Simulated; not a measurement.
# LiPdGa2, a composed functional: a self-consistent calculation at fixed positions

Program: an electronic-structure code (development build), plane waves with its own PAW datasets. The cell is a known structure type with other elements put in, then strained and with its atoms displaced. It was generated, and needn't be a real material.

## Input

Lengths are in Å, energies in eV and positions fractional. Keys for the starting density, mixing and convergence are left out.

```yaml
crystal:
  lattice:
    - [-0.059642, 2.955352, 2.972041]
    - [2.933529, -0.192977, 3.105376]
    - [2.716214, 2.871371, 0.024338]
  atoms:
    - { symbol: Li, position: [0.989291, 0.032309, 0.053639] }
    - { symbol: Pd, position: [0.54154, 0.493151, 0.419442] }
    - { symbol: Ga, position: [0.253442, 0.235061, 0.241098] }
    - { symbol: Ga, position: [0.806781, 0.648897, 0.686779] }
kpoints:
  mp_grid: { grid: [5, 5, 6], shift: [0.5, 0.5, 0.0] }
magnetization:
  spin_polarized: false
scf:
  occupations: { method: cold, width: 0.012 }
  lower_state_search: "off"
hamiltonian:
  pseudopotentials: { kind: paw }
  xc:
    exchange: { pbe: { weight: 1.0, kappa: 1.159, mu: 0.1521 } }
    correlation: pbe
basis:
  ecutwfc: 420
```

## Result

- Free energy: -14633.7991 eV per cell, -3658.4498 eV per atom (its zero depends on the PAW datasets)
- Energy extrapolated to zero smearing: -14633.7991 eV per cell
- Valence electrons: 47
- k-points at the start of the run: 76
- Spin: not polarised

Electrons near each atom are the smooth valence density's integral over a sphere (radii in Å: Li 1.40, Pd 1.40, Ga 1.40). The spheres may overlap, only waves up to 11 Å⁻¹ are summed, and the values aren't ionic charges.

| Atom | Electrons |
|---|---|
| Li 1 | 3.53 |
| Pd 2 | 17.79 |
| Ga 3 | 12.42 |
| Ga 4 | 12.54 |

Long-wave Fourier components of the smooth valence density, as its integral over the cell times exp(-iG·r), in electrons:

| h k l | d, Å | Re | Im |
|---|---|---|---|
| 0 1 0 | 3.630 | -16.2 | -2.92 |
| 1 0 0 | 3.421 | -7.14 | 2.86 |
| 1 1 1 | 3.326 | -5.51 | -2.49 |
| 0 0 1 | 3.283 | -12.2 | -7.49 |
| 1 1 0 | 3.022 | -4.54 | -5.98 |
| 1 0 1 | 2.998 | -5.03 | 1.63 |
| 0 1 1 | 2.842 | -2.18 | -4.03 |
| 1 -1 0 | 2.166 | 20.6 | -9.05 |
| 0 1 -1 | 2.164 | 23.3 | -1.45 |
| 1 2 1 | 2.126 | 17.6 | 10.2 |
| 2 1 1 | 2.095 | 23.0 | 2.62 |
| 1 0 -1 | 2.020 | 18.7 | -9.84 |
| 1 1 2 | 1.973 | 15.9 | 11.3 |
| 1 -1 1 | 1.877 | -1.74 | -2.56 |

This state isn't known to be the ground state.
